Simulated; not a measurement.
# Ba2Ti2O6, PBE +U: a self-consistent calculation at fixed positions

Program: an electronic-structure code (development build), plane waves with its own PAW datasets. The cell matches entry 9014668 of the Crystallography Open Database, at 0.998 times its volume per atom.

## Input

Lengths are in Å, energies in eV and positions fractional. Keys for the starting density, mixing and convergence are left out.

```yaml
crystal:
  lattice:
    - [3.99635898, 3.99635898, 0.0]
    - [0.0, 3.99635898, 4.01974469]
    - [3.99635898, 0.0, 4.01974469]
  atoms:
    - { symbol: Ba, position: [0.0, 0.0, 0.0] }
    - { symbol: Ba, position: [0.5, 0.5, 0.5] }
    - { symbol: Ti, position: [0.24895, 0.25105, 0.25105] }
    - { symbol: Ti, position: [0.74895, 0.75105, 0.75105] }
    - { symbol: O, position: [0.00765, 0.49235, 0.49235] }
    - { symbol: O, position: [0.50765, 0.99235, 0.99235] }
    - { symbol: O, position: [0.4935, 0.5065, 0.0065] }
    - { symbol: O, position: [0.9935, 0.0065, 0.5065] }
    - { symbol: O, position: [0.4935, 0.0065, 0.5065] }
    - { symbol: O, position: [0.9935, 0.5065, 0.0065] }
kpoints:
  mp_grid: { grid: [4, 4, 4], shift: [0.0, 0.5, 0.5] }
magnetization:
  spin_polarized: true
scf:
  occupations: { method: cold, width: 0.0286 }
hamiltonian:
  pseudopotentials: { kind: paw }
  xc: pbe
  hubbard:
    projectors: all-electron-ortho-atomic
    sites: [{ species: Ti, l: d, u_eff: 2.66 }]
basis:
  ecutwfc: 420
```

## Result

- Free energy: -20314.3557 eV per cell, -2031.4356 eV per atom (its zero depends on the PAW datasets)
- Energy extrapolated to zero smearing: -20314.3557 eV per cell
- Valence electrons: 80
- k-points at the start of the run: 11
- Spin: collinear, with every site's spin moment under 0.01 μB

Electrons near each atom are the smooth valence density's integral over a sphere (radii in Å: Ba 1.40, Ti 1.40, O 0.95). The spheres may overlap, only waves up to 11 Å⁻¹ are summed, and the values aren't ionic charges.

| Atom | Electrons |
|---|---|
| Ba 1 | 7.46 |
| Ba 2 | 7.46 |
| Ti 3 | 11.63 |
| Ti 4 | 11.63 |
| O 5 | 5.72 |
| O 6 | 5.72 |
| O 7 | 5.72 |
| O 8 | 5.72 |
| O 9 | 5.72 |
| O 10 | 5.72 |

Long-wave Fourier components of the smooth valence density, as its integral over the cell times exp(-iG·r), in electrons:

| h k l | d, Å | Re | Im |
|---|---|---|---|
| 0 1 1 | 4.020 | -16.9 | 2.96 |
| 1 1 0 | 3.996 | -17.0 | 0.00 |
| 1 0 1 | 3.996 | -17.0 | 0.00 |
| 1 2 1 | 2.834 | 11.0 | -1.05 |
| 1 -1 0 | 2.834 | 11.0 | 1.05 |
| 1 0 -1 | 2.834 | 11.0 | 1.05 |
| 1 1 2 | 2.834 | 11.0 | -1.05 |
| 0 1 -1 | 2.826 | 10.9 | 0.00 |
| 2 1 1 | 2.826 | 10.9 | 0.00 |
| 0 2 0 | 2.312 | 14.1 | -0.32 |
| 2 0 0 | 2.312 | 14.1 | 0.32 |
| 2 2 2 | 2.312 | 14.1 | -0.32 |
| 0 0 2 | 2.312 | 14.1 | -0.32 |
| 0 2 2 | 2.010 | 29.6 | -1.06 |

This state isn't known to be the ground state.
